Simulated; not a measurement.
# Mn2Cl4, PBE: a self-consistent calculation at fixed positions

Program: an electronic-structure code (development build), plane waves with its own PAW datasets. The cell is a known structure type with other elements put in, at an estimated volume. It was generated, and needn't be a real material.

## Input

Lengths are in Å, energies in eV and positions fractional. Keys for the starting density, mixing and convergence are left out.

```yaml
crystal:
  lattice:
    - [5.973871, 0.0, 0.0]
    - [0.0, 5.973871, 0.0]
    - [0.0, 0.0, 4.057962]
  atoms:
    - { symbol: Mn, position: [0.0, 0.0, 0.0] }
    - { symbol: Mn, position: [0.5, 0.5, 0.5] }
    - { symbol: Cl, position: [0.3053, 0.3053, 0.0] }
    - { symbol: Cl, position: [0.1947, 0.8053, 0.5] }
    - { symbol: Cl, position: [0.6947, 0.6947, 0.0] }
    - { symbol: Cl, position: [0.8053, 0.1947, 0.5] }
kpoints:
  mp_grid: { grid: [3, 3, 5], shift: [0.5, 0.5, 0.0] }
magnetization:
  spin_polarized: false
scf:
  occupations: { method: fermi_dirac }
  lower_state_search: "off"
hamiltonian:
  pseudopotentials: { kind: paw }
  xc: pbe
basis:
  ecutwfc: 420
```

## Result

- Free energy: -12116.0114 eV per cell, -2019.3352 eV per atom (its zero depends on the PAW datasets)
- Energy extrapolated to zero smearing: -12115.7654 eV per cell
- Valence electrons: 58
- k-points at the start of the run: 9
- Spin: not polarised

Electrons near each atom are the smooth valence density's integral over a sphere (radii in Å: Mn 1.40, Cl 1.28). The spheres may overlap, only waves up to 11 Å⁻¹ are summed, and the values aren't ionic charges.

| Atom | Electrons |
|---|---|
| Mn 1 | 13.88 |
| Mn 2 | 13.88 |
| Cl 3 | 6.15 |
| Cl 4 | 6.15 |
| Cl 5 | 6.15 |
| Cl 6 | 6.15 |

Long-wave Fourier components of the smooth valence density, as its integral over the cell times exp(-iG·r), in electrons:

| h k l | d, Å | Re | Im |
|---|---|---|---|
| 1 1 0 | 4.224 | 26.3 | 0.00 |
| 1 -1 0 | 4.224 | 26.3 | 0.00 |
| 0 1 1 | 3.357 | 16.4 | 0.00 |
| 0 1 -1 | 3.357 | 16.4 | 0.00 |
| 1 0 1 | 3.357 | 16.4 | 0.00 |
| 1 0 -1 | 3.357 | 16.4 | 0.00 |
| 0 2 0 | 2.987 | 10.1 | 0.00 |
| 2 0 0 | 2.987 | 10.1 | 0.00 |
| 1 1 1 | 2.926 | -11.8 | 0.00 |
| 1 1 -1 | 2.926 | -11.8 | 0.00 |
| 1 -1 1 | 2.926 | 11.8 | 0.00 |
| 1 -1 -1 | 2.926 | 11.8 | 0.00 |
| 1 2 0 | 2.672 | 6.94 | 0.00 |
| 1 -2 0 | 2.672 | -6.94 | 0.00 |

This state isn't known to be the ground state.
